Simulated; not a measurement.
# Ni2B2Hf, PBE: a self-consistent calculation at fixed positions

Program: an electronic-structure code (development build), plane waves with its own PAW datasets. The cell is a known structure type with other elements put in, then strained and with its atoms displaced. It was generated, and needn't be a real material.

## Input

Lengths are in Å, energies in eV and positions fractional. Keys for the starting density, mixing and convergence are left out.

```yaml
crystal:
  lattice:
    - [-0.020576, 3.419801, 0.105749]
    - [3.46938, -0.020576, 0.047072]
    - [1.663674, 1.563185, -4.262157]
  atoms:
    - { symbol: Ni, position: [0.762069, 0.255645, 0.492929] }
    - { symbol: Ni, position: [0.263453, 0.747729, 0.488614] }
    - { symbol: B, position: [0.377102, 0.367559, 0.258336] }
    - { symbol: B, position: [0.632932, 0.625261, 0.742704] }
    - { symbol: Hf, position: [0.002269, 0.006685, 0.992542] }
kpoints:
  mp_grid: { grid: [6, 6, 4], shift: [0.0, 0.5, 0.5] }
magnetization:
  spin_polarized: false
scf:
  occupations: { method: fermi_dirac }
  lower_state_search: "off"
hamiltonian:
  pseudopotentials: { kind: paw }
  xc: pbe
basis:
  ecutwfc: 420
```

## Result

- Free energy: -27715.0705 eV per cell, -5543.0141 eV per atom (its zero depends on the PAW datasets)
- Energy extrapolated to zero smearing: -27715.0057 eV per cell
- Valence electrons: 68
- k-points at the start of the run: 72
- Spin: not polarised

Electrons near each atom are the smooth valence density's integral over a sphere (radii in Å: Ni 1.38, B 1.15, Hf 1.40). The spheres may overlap, only waves up to 11 Å⁻¹ are summed, and the values aren't ionic charges.

| Atom | Electrons |
|---|---|
| Ni 1 | 18.72 |
| Ni 2 | 18.72 |
| B 3 | 3.13 |
| B 4 | 3.05 |
| Hf 5 | 24.07 |

Long-wave Fourier components of the smooth valence density, as its integral over the cell times exp(-iG·r), in electrons:

| h k l | d, Å | Re | Im |
|---|---|---|---|
| 0 0 1 | 4.331 | -10.3 | -0.82 |
| 0 1 0 | 3.251 | 15.4 | -0.81 |
| 1 0 0 | 3.247 | 16.0 | -0.18 |
| 0 1 1 | 3.189 | 17.0 | 0.10 |
| 1 0 1 | 3.111 | 15.5 | 0.66 |
| 1 -1 0 | 2.450 | -7.53 | 2.00 |
| 1 1 1 | 2.417 | -7.60 | 0.63 |
| 1 0 -1 | 2.276 | 15.5 | -0.94 |
| 0 1 -1 | 2.250 | 15.1 | -1.21 |
| 0 1 2 | 2.189 | 13.2 | 0.58 |
| 1 1 0 | 2.171 | 35.3 | -2.76 |
| 0 0 2 | 2.166 | 33.8 | 3.83 |
| 1 -1 -1 | 2.155 | 35.0 | -3.06 |
| 1 0 2 | 2.140 | 14.5 | 1.01 |

This state isn't known to be the ground state.
